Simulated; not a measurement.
# Cu4Se4, a composed functional: a self-consistent calculation at fixed positions

Program: an electronic-structure code (development build), plane waves with its own PAW datasets. The cell is a known structure type with other elements put in, at an estimated volume. It was generated, and needn't be a real material.

## Input

Lengths are in Å, energies in eV and positions fractional. Keys for the starting density, mixing and convergence are left out.

```yaml
crystal:
  lattice:
    - [-3.539704, 3.539704, 3.076718]
    - [3.539704, -3.539704, 3.076718]
    - [3.539704, 3.539704, -3.076718]
  atoms:
    - { symbol: Cu, position: [0.25, 0.25, 0.0] }
    - { symbol: Cu, position: [0.75, 0.75, 0.0] }
    - { symbol: Cu, position: [0.75, 0.25, 0.5] }
    - { symbol: Cu, position: [0.25, 0.75, 0.5] }
    - { symbol: Se, position: [0.6784, 0.1784, 0.8568] }
    - { symbol: Se, position: [0.1784, 0.3216, 0.5] }
    - { symbol: Se, position: [0.3216, 0.8216, 0.1432] }
    - { symbol: Se, position: [0.8216, 0.6784, 0.5] }
kpoints:
  mp_grid: { grid: [4, 4, 4], shift: [0.5, 0.5, 0.5] }
magnetization:
  spin_polarized: false
scf:
  occupations: { method: fermi_dirac }
  lower_state_search: "off"
hamiltonian:
  pseudopotentials: { kind: paw }
  xc: { exchange: { rpbe: 0.74, slater: 0.26 }, correlation: pbesol }
basis:
  ecutwfc: 420
```

## Result

- Free energy: -48220.3005 eV per cell, -6027.5376 eV per atom (its zero depends on the PAW datasets)
- Energy extrapolated to zero smearing: -48220.1458 eV per cell
- Valence electrons: 140
- k-points at the start of the run: 11
- Spin: not polarised

Electrons near each atom are the smooth valence density's integral over a sphere (radii in Å: Cu 1.40, Se 1.40). The spheres may overlap, only waves up to 11 Å⁻¹ are summed, and the values aren't ionic charges.

| Atom | Electrons |
|---|---|
| Cu 1 | 18.04 |
| Cu 2 | 18.04 |
| Cu 3 | 18.80 |
| Cu 4 | 18.80 |
| Se 5 | 14.95 |
| Se 6 | 14.95 |
| Se 7 | 14.95 |
| Se 8 | 14.95 |

Long-wave Fourier components of the smooth valence density, as its integral over the cell times exp(-iG·r), in electrons:

| h k l | d, Å | Re | Im |
|---|---|---|---|
| 0 0 1 | 5.006 | -10.4 | 0.00 |
| 1 -1 0 | 5.006 | -10.4 | 0.00 |
| 1 -1 1 | 3.540 | 32.3 | 0.00 |
| 1 -1 -1 | 3.540 | 32.3 | 0.00 |
| 1 1 -1 | 3.077 | -14.6 | 0.00 |
| 0 1 1 | 2.815 | 29.3 | 0.00 |
| 0 1 -2 | 2.815 | -29.3 | 0.00 |
| 1 0 1 | 2.815 | -29.3 | 0.00 |
| 1 0 -2 | 2.815 | 29.3 | 0.00 |
| 1 -2 0 | 2.815 | -29.3 | 0.00 |
| 1 -2 1 | 2.815 | 29.3 | 0.00 |
| 2 -1 0 | 2.815 | 29.3 | 0.00 |
| 2 -1 -1 | 2.815 | -29.3 | 0.00 |
| 0 2 -1 | 2.621 | -7.51 | 0.00 |

This state isn't known to be the ground state.
